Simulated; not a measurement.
# B3N6NaSr4, r2SCAN: a self-consistent calculation at fixed positions

Program: an electronic-structure code (development build), plane waves with its own PAW datasets. The cell is strained, with displaced atoms. It was generated, and needn't be a real material.

## Input

Lengths are in Å, energies in eV and positions fractional. Keys for the starting density, mixing and convergence are left out.

```yaml
crystal:
  lattice:
    - [-3.523909, 3.623011, 3.63757]
    - [3.46771, -3.716817, 3.675177]
    - [3.7, 3.892908, -3.731377]
  atoms:
    - { symbol: B, position: [0.995484, 0.486251, 0.489542] }
    - { symbol: B, position: [0.497692, 0.007654, 0.496188] }
    - { symbol: B, position: [0.526368, 0.518611, 0.017611] }
    - { symbol: "N", position: [0.997494, 0.333067, 0.316016] }
    - { symbol: "N", position: [0.330264, 0.02096, 0.330981] }
    - { symbol: "N", position: [0.990152, 0.657968, 0.672382] }
    - { symbol: "N", position: [0.670213, 0.994055, 0.670805] }
    - { symbol: "N", position: [0.345285, 0.324991, 0.003274] }
    - { symbol: "N", position: [0.681855, 0.704636, 0.00336] }
    - { symbol: Na, position: [0.990774, 0.98231, 0.988775] }
    - { symbol: Sr, position: [0.502045, 0.469062, 0.497494] }
    - { symbol: Sr, position: [0.478047, 0.982191, 0.985018] }
    - { symbol: Sr, position: [0.008154, 0.020998, 0.476218] }
    - { symbol: Sr, position: [0.028022, 0.514587, 0.997465] }
kpoints:
  mp_grid: { grid: [4, 4, 4], shift: [0.5, 0.0, 0.0] }
magnetization:
  spin_polarized: false
scf:
  occupations: { method: gaussian, width: 0.0179 }
  lower_state_search: "off"
hamiltonian:
  pseudopotentials: { kind: paw }
  xc: r2scan
basis:
  ecutwfc: 500
```

## Result

- Free energy: -18503.0174 eV per cell, -1321.6441 eV per atom (its zero depends on the PAW datasets)
- Energy extrapolated to zero smearing: -18503.0174 eV per cell
- Valence electrons: 88
- k-points at the start of the run: 32
- Spin: not polarised

Electrons near each atom are the smooth valence density's integral over a sphere (radii in Å: B 1.15, N 1.02, Na 1.40, Sr 1.40). The spheres may overlap, only waves up to 11 Å⁻¹ are summed, and the values aren't ionic charges.

| Atom | Electrons |
|---|---|
| B 1 | 5.28 |
| B 2 | 4.55 |
| B 3 | 4.63 |
| N 4 | 5.36 |
| N 5 | 5.29 |
| N 6 | 5.23 |
| N 7 | 5.08 |
| N 8 | 5.16 |
| N 9 | 5.21 |
| Na 10 | 8.69 |
| Sr 11 | 8.19 |
| Sr 12 | 8.16 |
| Sr 13 | 8.13 |
| Sr 14 | 8.11 |

Long-wave Fourier components of the smooth valence density, as its integral over the cell times exp(-iG·r), in electrons:

| h k l | d, Å | Re | Im |
|---|---|---|---|
| 0 0 1 | 5.310 | 6.58 | -0.58 |
| 0 1 -1 | 5.304 | 8.19 | 5.13 |
| 1 0 0 | 5.174 | 6.01 | -0.92 |
| 1 0 -1 | 5.153 | 6.68 | -0.08 |
| 0 1 0 | 5.079 | 6.77 | -0.29 |
| 1 -1 0 | 5.063 | 6.37 | -1.16 |
| 1 -1 1 | 3.754 | 0.78 | -0.45 |
| 1 1 -1 | 3.655 | 1.09 | 2.78 |
| 1 -1 -1 | 3.580 | 1.07 | 2.43 |
| 0 1 -2 | 3.112 | -4.80 | -2.57 |
| 1 1 -2 | 3.051 | -4.91 | 0.66 |
| 1 0 1 | 3.043 | -5.36 | -0.98 |
| 1 0 -2 | 3.030 | -6.81 | -2.54 |
| 1 -2 1 | 2.995 | -5.50 | -4.25 |

This state isn't known to be the ground state.
